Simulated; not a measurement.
# Sc2O4Cu2, r2SCAN +U: a self-consistent calculation at fixed positions

Program: an electronic-structure code (development build), plane waves with its own PAW datasets. The cell matches entry 1531592 of the Crystallography Open Database, at 1.017 times its volume per atom.

## Input

Lengths are in Å, energies in eV and positions fractional. Keys for the starting density, mixing and convergence are left out.

```yaml
crystal:
  lattice:
    - [3.25463673, 0.0, 0.0]
    - [-1.62731837, 2.81859686, 0.0]
    - [0.0, 0.0, 11.43110075]
  atoms:
    - { symbol: Sc, position: [0.0, 0.0, 0.0] }
    - { symbol: Sc, position: [0.0, 0.0, 0.5] }
    - { symbol: O, position: [0.3333, 0.6667, 0.0894] }
    - { symbol: O, position: [0.6666, 0.3333, 0.5894] }
    - { symbol: O, position: [0.3333, 0.6667, 0.4106] }
    - { symbol: O, position: [0.6667, 0.3334, 0.9106] }
    - { symbol: Cu, position: [0.3333, 0.6667, 0.25] }
    - { symbol: Cu, position: [0.6666, 0.3333, 0.75] }
kpoints:
  mp_grid: { grid: [6, 6, 2], shift: [0.0, 0.0, 0.0] }
magnetization:
  spin_polarized: false
scf:
  occupations: { method: gaussian, width: 0.024 }
hamiltonian:
  pseudopotentials: { kind: paw }
  xc: r2scan
  hubbard:
    projectors: all-electron-ortho-atomic
    sites: [{ species: Cu, l: d, u_eff: 2.59 }]
basis:
  ecutwfc: 500
```

## Result

- Free energy: -19827.5934 eV per cell, -2478.4492 eV per atom (its zero depends on the PAW datasets)
- Energy extrapolated to zero smearing: -19827.5934 eV per cell
- Valence electrons: 84
- k-points at the start of the run: 40
- Spin: not polarised

Electrons near each atom are the smooth valence density's integral over a sphere (radii in Å: Sc 1.40, O 0.95, Cu 1.40). The spheres may overlap, only waves up to 11 Å⁻¹ are summed, and the values aren't ionic charges.

| Atom | Electrons |
|---|---|
| Sc 1 | 9.83 |
| Sc 2 | 9.83 |
| O 3 | 5.79 |
| O 4 | 5.79 |
| O 5 | 5.79 |
| O 6 | 5.79 |
| Cu 7 | 18.98 |
| Cu 8 | 18.98 |

Eigenvalues of the Hubbard occupation matrices (for one spin):

- Cu 7 3d: 0.87 0.99 0.99 1.00 1.00
- Cu 8 3d: 0.87 0.99 0.99 1.00 1.00

Long-wave Fourier components of the smooth valence density, as its integral over the cell times exp(-iG·r), in electrons:

| h k l | d, Å | Re | Im |
|---|---|---|---|
| 0 0 2 | 5.716 | -7.14 | 0.00 |
| 0 0 4 | 2.858 | 29.8 | 0.00 |
| 1 -1 0 | 2.819 | -11.0 | -0.01 |
| 1 0 0 | 2.819 | -11.0 | -0.01 |
| 0 1 0 | 2.819 | -11.0 | 0.00 |
| 1 -1 1 | 2.737 | 32.0 | 0.01 |
| 1 -1 -1 | 2.737 | -32.0 | -0.01 |
| 1 0 1 | 2.737 | -32.0 | -0.01 |
| 1 0 -1 | 2.737 | 32.0 | 0.01 |
| 0 1 1 | 2.737 | 32.0 | 0.00 |
| 0 1 -1 | 2.737 | -32.0 | 0.00 |
| 1 -1 2 | 2.528 | 20.6 | 0.00 |
| 1 -1 -2 | 2.528 | 20.6 | 0.00 |
| 1 0 2 | 2.528 | 20.6 | 0.01 |

This state isn't known to be the ground state.
